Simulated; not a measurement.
# La2Br2, HSE06: a self-consistent calculation at fixed positions

Program: an electronic-structure code (development build), plane waves with its own PAW datasets. The cell is a known structure type with other elements put in, then strained and with its atoms displaced. It was generated, and needn't be a real material.

## Input

Lengths are in Å, energies in eV and positions fractional. Keys for the starting density, mixing and convergence are left out.

```yaml
crystal:
  lattice:
    - [4.370281, 0.095139, -0.192755]
    - [-2.102748, 3.663731, 0.17005]
    - [-2.589863, 1.380271, 9.718411]
  atoms:
    - { symbol: La, position: [0.15286, 0.723061, 0.656401] }
    - { symbol: La, position: [0.737099, 0.101991, 0.328778] }
    - { symbol: Br, position: [0.37644, 0.565053, 0.136136] }
    - { symbol: Br, position: [0.598878, 0.370138, 0.832787] }
kpoints:
  mp_grid: { grid: [3, 3, 1], shift: [0, 0, 0] }
magnetization:
  spin_polarized: false
scf:
  occupations: { method: fermi_dirac, width: 0.0111 }
hamiltonian:
  pseudopotentials: { kind: paw }
  xc: hse06
basis:
  ecutwfc: 420
```

## Result

The hybrid ran on the mesh above. Its free energy and density were then corrected to a 5×5×2 mesh, by adding the change that a PBE run showed between the two meshes.

- Free energy: -18084.0668 eV per cell, -4521.0167 eV per atom (its zero depends on the PAW datasets)
- Valence electrons: 36
- k-points at the start of the run: 5
- Spin: not polarised

Electrons near each atom are the smooth valence density's integral over a sphere (radii in Å: La 1.40, Br 1.40). The spheres may overlap, only waves up to 11 Å⁻¹ are summed, and the values aren't ionic charges.

| Atom | Electrons |
|---|---|
| La 1 | 8.10 |
| La 2 | 8.08 |
| Br 3 | 6.13 |
| Br 4 | 6.16 |

Long-wave Fourier components of the smooth valence density, as its integral over the cell times exp(-iG·r), in electrons:

| h k l | d, Å | Re | Im |
|---|---|---|---|
| 0 0 1 | 9.563 | -2.68 | 0.25 |
| 0 0 2 | 4.781 | -9.39 | -1.25 |
| 1 0 0 | 3.771 | -3.53 | 0.42 |
| 1 0 -1 | 3.757 | -9.19 | -3.05 |
| 1 -1 -1 | 3.696 | -5.86 | 1.36 |
| 0 1 0 | 3.656 | -2.96 | 0.68 |
| 0 1 1 | 3.626 | -8.38 | -5.65 |
| 1 -1 0 | 3.483 | -5.79 | 1.36 |
| 1 -1 -2 | 3.412 | 1.40 | -0.26 |
| 1 0 1 | 3.303 | -0.59 | 1.41 |
| 1 0 -2 | 3.275 | 12.0 | 0.95 |
| 0 1 -1 | 3.237 | -1.42 | 2.06 |
| 0 0 3 | 3.188 | 2.68 | -0.59 |
| 0 1 2 | 3.175 | 9.14 | 5.23 |

This state isn't known to be the ground state.
